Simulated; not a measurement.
# Bi4MgIn, r2SCANh: a self-consistent calculation at fixed positions

Program: an electronic-structure code (development build), plane waves with its own PAW datasets. The cell is a known structure type with other elements put in, at an estimated volume. It was generated, and needn't be a real material.

## Input

Lengths are in Å, energies in eV and positions fractional. Keys for the starting density, mixing and convergence are left out.

```yaml
crystal:
  lattice:
    - [0.0, 4.258569, 4.258569]
    - [4.258569, 0.0, 4.258569]
    - [4.258569, 4.258569, 0.0]
  atoms:
    - { symbol: Bi, position: [0.625, 0.625, 0.625] }
    - { symbol: Bi, position: [0.125, 0.625, 0.625] }
    - { symbol: Bi, position: [0.625, 0.625, 0.125] }
    - { symbol: Bi, position: [0.625, 0.125, 0.625] }
    - { symbol: Mg, position: [0.0, 0.0, 0.0] }
    - { symbol: In, position: [0.25, 0.25, 0.25] }
kpoints:
  mp_grid: { grid: [2, 2, 2], shift: [0, 0, 0] }
magnetization:
  spin_polarized: false
scf:
  occupations: { method: fermi_dirac }
hamiltonian:
  pseudopotentials: { kind: paw }
  xc: r2scanh
basis:
  ecutwfc: 500
```

## Result

The hybrid ran on the mesh above. Its free energy and density were then corrected to a 4×4×4 mesh, by adding the change that an r2SCAN run showed between the two meshes.

- Free energy: -57174.8895 eV per cell, -9529.1482 eV per atom (its zero depends on the PAW datasets)
- Valence electrons: 83
- k-points at the start of the run: 3
- Spin: not polarised

Electrons near each atom are the smooth valence density's integral over a sphere (radii in Å: Bi 1.40, Mg 1.40, In 1.40). The spheres may overlap, only waves up to 11 Å⁻¹ are summed, and the values aren't ionic charges.

| Atom | Electrons |
|---|---|
| Bi 1 | 13.02 |
| Bi 2 | 13.02 |
| Bi 3 | 13.02 |
| Bi 4 | 13.02 |
| Mg 5 | 8.64 |
| In 6 | 11.33 |

Long-wave Fourier components of the smooth valence density, as its integral over the cell times exp(-iG·r), in electrons:

| h k l | d, Å | Re | Im |
|---|---|---|---|
| 0 0 1 | 4.917 | -7.90 | 5.98 |
| 0 1 0 | 4.917 | -7.90 | 5.98 |
| 1 0 0 | 4.917 | -7.90 | 5.98 |
| 1 1 1 | 4.917 | -7.90 | -5.98 |
| 0 1 1 | 4.259 | -1.60 | 0.00 |
| 1 0 1 | 4.259 | -1.60 | 0.00 |
| 1 1 0 | 4.259 | -1.60 | 0.00 |
| 1 2 1 | 3.011 | 14.5 | 0.00 |
| 2 1 1 | 3.011 | 14.5 | 0.00 |
| 0 1 -1 | 3.011 | 14.5 | 0.00 |
| 1 0 -1 | 3.011 | 14.5 | 0.00 |
| 1 1 2 | 3.011 | 14.5 | 0.00 |
| 1 -1 0 | 3.011 | 14.5 | 0.00 |
| 0 1 2 | 2.568 | 15.8 | 15.8 |

This state isn't known to be the ground state.
